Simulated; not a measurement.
# Tl4Co4Ag3IS, a composed functional: a self-consistent calculation at fixed positions

Program: an electronic-structure code (development build), plane waves with its own PAW datasets. The cell is a stack of two films. It was generated, and needn't be a real material.

## Input

Lengths are in Å, energies in eV and positions fractional. Keys for the starting density, mixing and convergence are left out.

```yaml
crystal:
  lattice:
    - [5.341067, 0.029907, -0.010143]
    - [-0.02704, -4.800977, 0.004026]
    - [-0.020048, -0.008802, 10.547302]
  atoms:
    - { symbol: Tl, position: [0.532537, 0.867422, 0.077734] }
    - { symbol: Tl, position: [0.848708, 0.825934, 0.334554] }
    - { symbol: Tl, position: [0.249704, 0.320941, 0.174677] }
    - { symbol: Tl, position: [0.580362, 0.333536, 0.431203] }
    - { symbol: Co, position: [0.019949, 0.859831, 0.09682] }
    - { symbol: Co, position: [0.351971, 0.873167, 0.334627] }
    - { symbol: Co, position: [0.804112, 0.33941, 0.184963] }
    - { symbol: Co, position: [0.03794, 0.35572, 0.434056] }
    - { symbol: Ag, position: [0.66538, 0.102475, 0.890666] }
    - { symbol: Ag, position: [0.786321, 0.629067, 0.620104] }
    - { symbol: Ag, position: [0.279255, 0.017882, 0.68926] }
    - { symbol: I, position: [0.272687, 0.605139, 0.892331] }
    - { symbol: S, position: [0.808433, 0.141096, 0.688114] }
kpoints:
  mp_grid: { grid: [4, 4, 2], shift: [0.5, 0.5, 0.0] }
magnetization:
  spin_polarized: false
scf:
  occupations: { method: cold, width: 0.102 }
  lower_state_search: "off"
hamiltonian:
  pseudopotentials: { kind: paw }
  xc: { exchange: rpw86, correlation: lda }
basis:
  ecutwfc: 420
```

## Result

- Free energy: -98834.9747 eV per cell, -7602.6904 eV per atom (its zero depends on the PAW datasets)
- Energy extrapolated to zero smearing: -98834.9902 eV per cell
- Valence electrons: 200
- k-points at the start of the run: 16
- Spin: not polarised

Electrons near each atom are the smooth valence density's integral over a sphere (radii in Å: Tl 1.40, Co 1.39, Ag 1.40, I 1.40, S 1.32). The spheres may overlap, only waves up to 11 Å⁻¹ are summed, and the values aren't ionic charges.

| Atom | Electrons |
|---|---|
| Tl 1 | 11.65 |
| Tl 2 | 11.50 |
| Tl 3 | 11.53 |
| Tl 4 | 11.52 |
| Co 5 | 16.53 |
| Co 6 | 16.43 |
| Co 7 | 16.53 |
| Co 8 | 16.46 |
| Ag 9 | 18.32 |
| Ag 10 | 18.10 |
| Ag 11 | 17.94 |
| I 12 | 15.20 |
| S 13 | 5.50 |

Long-wave Fourier components of the smooth valence density, as its integral over the cell times exp(-iG·r), in electrons:

| h k l | d, Å | Re | Im |
|---|---|---|---|
| 0 0 1 | 10.547 | 0.15 | -21.4 |
| 1 0 0 | 5.341 | 5.02 | 6.30 |
| 0 0 2 | 5.274 | -8.76 | -2.06 |
| 0 1 0 | 4.801 | 14.5 | 1.49 |
| 1 0 -1 | 4.772 | -8.97 | 8.70 |
| 1 0 1 | 4.758 | -7.01 | -17.6 |
| 0 1 1 | 4.372 | 12.8 | 14.0 |
| 0 1 -1 | 4.367 | 19.3 | 1.35 |
| 1 0 -2 | 3.760 | -9.15 | 26.9 |
| 1 0 2 | 3.745 | 13.7 | -11.7 |
| 1 -1 0 | 3.590 | -27.6 | -10.1 |
| 0 1 2 | 3.553 | -6.14 | 1.03 |
| 1 1 0 | 3.551 | -3.99 | -10.8 |
| 0 1 -2 | 3.547 | -21.2 | 4.25 |

This state isn't known to be the ground state.
